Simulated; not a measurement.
# Pd6Nd2, PBE: a self-consistent calculation at fixed positions

Program: an electronic-structure code (development build), plane waves with its own PAW datasets. The cell is strained, with displaced atoms. It was generated, and needn't be a real material.

## Input

Lengths are in Å, energies in eV and positions fractional. Keys for the starting density, mixing and convergence are left out.

```yaml
crystal:
  lattice:
    - [4.00573, 0.019005, -4.025983]
    - [0.008191, 4.006864, -0.010814]
    - [4.034165, -0.002624, 4.054417]
  atoms:
    - { symbol: Pd, position: [0.240177, 0.475121, 0.742171] }
    - { symbol: Pd, position: [0.738936, 0.519146, 0.212649] }
    - { symbol: Pd, position: [0.003302, 0.992761, 0.507521] }
    - { symbol: Pd, position: [0.508979, 0.03533, 0.991397] }
    - { symbol: Pd, position: [0.250936, 0.50003, 0.258975] }
    - { symbol: Pd, position: [0.745134, 0.527865, 0.743187] }
    - { symbol: Nd, position: [0.995481, 0.00951, 0.992937] }
    - { symbol: Nd, position: [0.519811, 0.037424, 0.48168] }
kpoints:
  mp_grid: { grid: [3, 5, 3], shift: [0.5, 0.5, 0.5] }
magnetization:
  spin_polarized: false
scf:
  occupations: { method: fermi_dirac }
  lower_state_search: "off"
hamiltonian:
  pseudopotentials: { kind: paw }
  xc: pbe
basis:
  ecutwfc: 420
```

## Result

- Free energy: -56501.2264 eV per cell, -7062.6533 eV per atom (its zero depends on the PAW datasets)
- Energy extrapolated to zero smearing: -56500.6601 eV per cell
- Valence electrons: 136
- k-points at the start of the run: 23
- Spin: not polarised

Electrons near each atom are the smooth valence density's integral over a sphere (radii in Å: Pd 1.40, Nd 1.40). The spheres may overlap, only waves up to 11 Å⁻¹ are summed, and the values aren't ionic charges.

| Atom | Electrons |
|---|---|
| Pd 1 | 17.46 |
| Pd 2 | 17.53 |
| Pd 3 | 17.47 |
| Pd 4 | 17.51 |
| Pd 5 | 17.45 |
| Pd 6 | 17.51 |
| Nd 7 | 11.89 |
| Nd 8 | 11.88 |

Long-wave Fourier components of the smooth valence density, as its integral over the cell times exp(-iG·r), in electrons:

| h k l | d, Å | Re | Im |
|---|---|---|---|
| 0 0 1 | 5.719 | 1.39 | 1.26 |
| 1 0 0 | 5.679 | -0.59 | 2.22 |
| 1 0 -1 | 4.040 | -10.3 | 1.57 |
| 1 0 1 | 4.020 | -10.9 | 7.14 |
| 0 1 0 | 4.007 | -10.4 | -3.11 |
| 1 1 0 | 3.284 | -4.13 | 5.94 |
| 0 1 -1 | 3.283 | -2.28 | -2.37 |
| 0 1 1 | 3.280 | 0.07 | -1.02 |
| 1 -1 0 | 3.264 | 6.30 | -2.57 |
| 0 0 2 | 2.860 | -9.06 | -3.76 |
| 1 1 -1 | 2.853 | -10.6 | -0.17 |
| 1 1 1 | 2.844 | -9.51 | -5.47 |
| 2 0 0 | 2.840 | -10.2 | -6.30 |
| 1 -1 -1 | 2.837 | -10.0 | -5.25 |

This state isn't known to be the ground state.
